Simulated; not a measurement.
# Be4ClLi2Dy, PBE: a self-consistent calculation at fixed positions

Program: an electronic-structure code (development build), plane waves with its own PAW datasets. The cell is a known structure type with other elements put in, at an estimated volume. It was generated, and needn't be a real material.

## Input

Lengths are in Å, energies in eV and positions fractional. Keys for the starting density, mixing and convergence are left out.

```yaml
crystal:
  lattice:
    - [3.533263, 0.0, 0.0]
    - [0.0, 3.533263, 0.0]
    - [0.0, 0.0, 8.149948]
  atoms:
    - { symbol: Be, position: [0.5, 0.0, 0.842] }
    - { symbol: Be, position: [0.0, 0.5, 0.842] }
    - { symbol: Be, position: [0.5, 0.0, 0.158] }
    - { symbol: Be, position: [0.0, 0.5, 0.158] }
    - { symbol: Cl, position: [0.0, 0.0, 0.5] }
    - { symbol: Li, position: [0.5, 0.5, 0.7187] }
    - { symbol: Li, position: [0.5, 0.5, 0.2813] }
    - { symbol: Dy, position: [0.0, 0.0, 0.0] }
kpoints:
  mp_grid: { grid: [5, 5, 3], shift: [0.0, 0.0, 0.0] }
magnetization:
  spin_polarized: false
scf:
  occupations: { method: gaussian, width: 0.0269 }
  lower_state_search: "off"
hamiltonian:
  pseudopotentials: { kind: paw }
  xc: pbe
basis:
  ecutwfc: 420
```

## Result

- Free energy: -12451.3418 eV per cell, -1556.4177 eV per atom (its zero depends on the PAW datasets)
- Energy extrapolated to zero smearing: -12451.3382 eV per cell
- Valence electrons: 41
- k-points at the start of the run: 12
- Spin: not polarised

Electrons near each atom are the smooth valence density's integral over a sphere (radii in Å: Be 1.31, Cl 1.28, Li 1.40, Dy 1.40). The spheres may overlap, only waves up to 11 Å⁻¹ are summed, and the values aren't ionic charges.

| Atom | Electrons |
|---|---|
| Be 1 | 2.39 |
| Be 2 | 2.39 |
| Be 3 | 2.39 |
| Be 4 | 2.39 |
| Cl 5 | 6.13 |
| Li 6 | 3.22 |
| Li 7 | 3.22 |
| Dy 8 | 19.11 |

Long-wave Fourier components of the smooth valence density, as its integral over the cell times exp(-iG·r), in electrons:

| h k l | d, Å | Re | Im |
|---|---|---|---|
| 0 0 1 | 8.150 | 14.9 | 0.00 |
| 0 0 2 | 4.075 | 14.5 | 0.00 |
| 0 1 0 | 3.533 | 14.5 | 0.00 |
| 1 0 0 | 3.533 | 14.5 | 0.00 |
| 0 1 1 | 3.242 | 10.1 | 0.00 |
| 0 1 -1 | 3.242 | 10.1 | 0.00 |
| 1 0 1 | 3.242 | 10.1 | 0.00 |
| 1 0 -1 | 3.242 | 10.1 | 0.00 |
| 0 0 3 | 2.717 | 8.64 | 0.00 |
| 0 1 2 | 2.670 | 17.7 | 0.00 |
| 0 1 -2 | 2.670 | 17.7 | 0.00 |
| 1 0 2 | 2.670 | 17.7 | 0.00 |
| 1 0 -2 | 2.670 | 17.7 | 0.00 |
| 1 1 0 | 2.498 | 15.6 | 0.00 |

This state isn't known to be the ground state.
